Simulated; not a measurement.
# Sn2Lu2Y2, PBE with spin-orbit coupling: a self-consistent calculation at fixed positions

Program: an electronic-structure code (development build), plane waves with its own PAW datasets. The cell is a known structure type with other elements put in, at an estimated volume. It was generated, and needn't be a real material.

## Input

Lengths are in Å, energies in eV and positions fractional. Keys for the starting density, mixing and convergence are left out.

```yaml
crystal:
  lattice:
    - [2.38451, 4.13009, 0.0]
    - [-2.38451, 4.13009, 0.0]
    - [0.0, 0.0, 7.903595]
  atoms:
    - { symbol: Sn, position: [0.3333, 0.3334, 0.825] }
    - { symbol: Sn, position: [0.6666, 0.6667, 0.325] }
    - { symbol: Lu, position: [0.3333, 0.3334, 0.25] }
    - { symbol: Lu, position: [0.6666, 0.6667, 0.75] }
    - { symbol: "Y", position: [0.0, 0.0, 0.0341] }
    - { symbol: "Y", position: [0.0, 0.0, 0.5341] }
kpoints:
  mp_grid: { grid: [4, 4, 3], shift: [0.0, 0.0, 0.5] }
magnetization:
  noncollinear: true
  spin_orbit: true
scf:
  occupations: { method: cold, width: 0.0278 }
hamiltonian:
  pseudopotentials: { kind: paw_fr }
  xc: pbe
basis:
  ecutwfc: 420
```

## Result

- Free energy: -49252.0407 eV per cell, -8208.6735 eV per atom (its zero depends on the PAW datasets)
- Energy extrapolated to zero smearing: -49252.0401 eV per cell
- Valence electrons: 100
- k-points at the start of the run: 17
- Spin: spinor wavefunctions, with every site's spin moment under 0.01 μB

Electrons near each atom are the smooth valence density's integral over a sphere (radii in Å: Sn 1.40, Lu 1.40, Y 1.40). The spheres may overlap, only waves up to 11 Å⁻¹ are summed, and the values aren't ionic charges.

| Atom | Electrons |
|---|---|
| Sn 1 | 12.53 |
| Sn 2 | 12.53 |
| Lu 3 | 23.07 |
| Lu 4 | 23.07 |
| Y 5 | 8.90 |
| Y 6 | 8.90 |

Long-wave Fourier components of the smooth valence density, as its integral over the cell times exp(-iG·r), in electrons:

| h k l | d, Å | Re | Im |
|---|---|---|---|
| 0 1 0 | 4.130 | -16.1 | 0.01 |
| 1 0 0 | 4.130 | -16.1 | -0.01 |
| 1 1 0 | 4.130 | -16.1 | 0.00 |
| 0 0 2 | 3.952 | -38.7 | 10.7 |
| 0 1 1 | 3.660 | -18.2 | -7.48 |
| 0 1 -1 | 3.660 | 18.2 | -7.49 |
| 1 0 1 | 3.660 | -18.2 | -7.49 |
| 1 0 -1 | 3.660 | 18.2 | -7.48 |
| 1 1 1 | 3.660 | 18.2 | 7.49 |
| 1 1 -1 | 3.660 | -18.2 | 7.49 |
| 0 1 2 | 2.855 | 30.1 | -10.4 |
| 0 1 -2 | 2.855 | 30.1 | 10.3 |
| 1 0 2 | 2.855 | 30.1 | -10.3 |
| 1 0 -2 | 2.855 | 30.1 | 10.4 |

A later search on this cell and these settings reached a state 1.2 meV per atom lower, so the state above isn't the ground state.
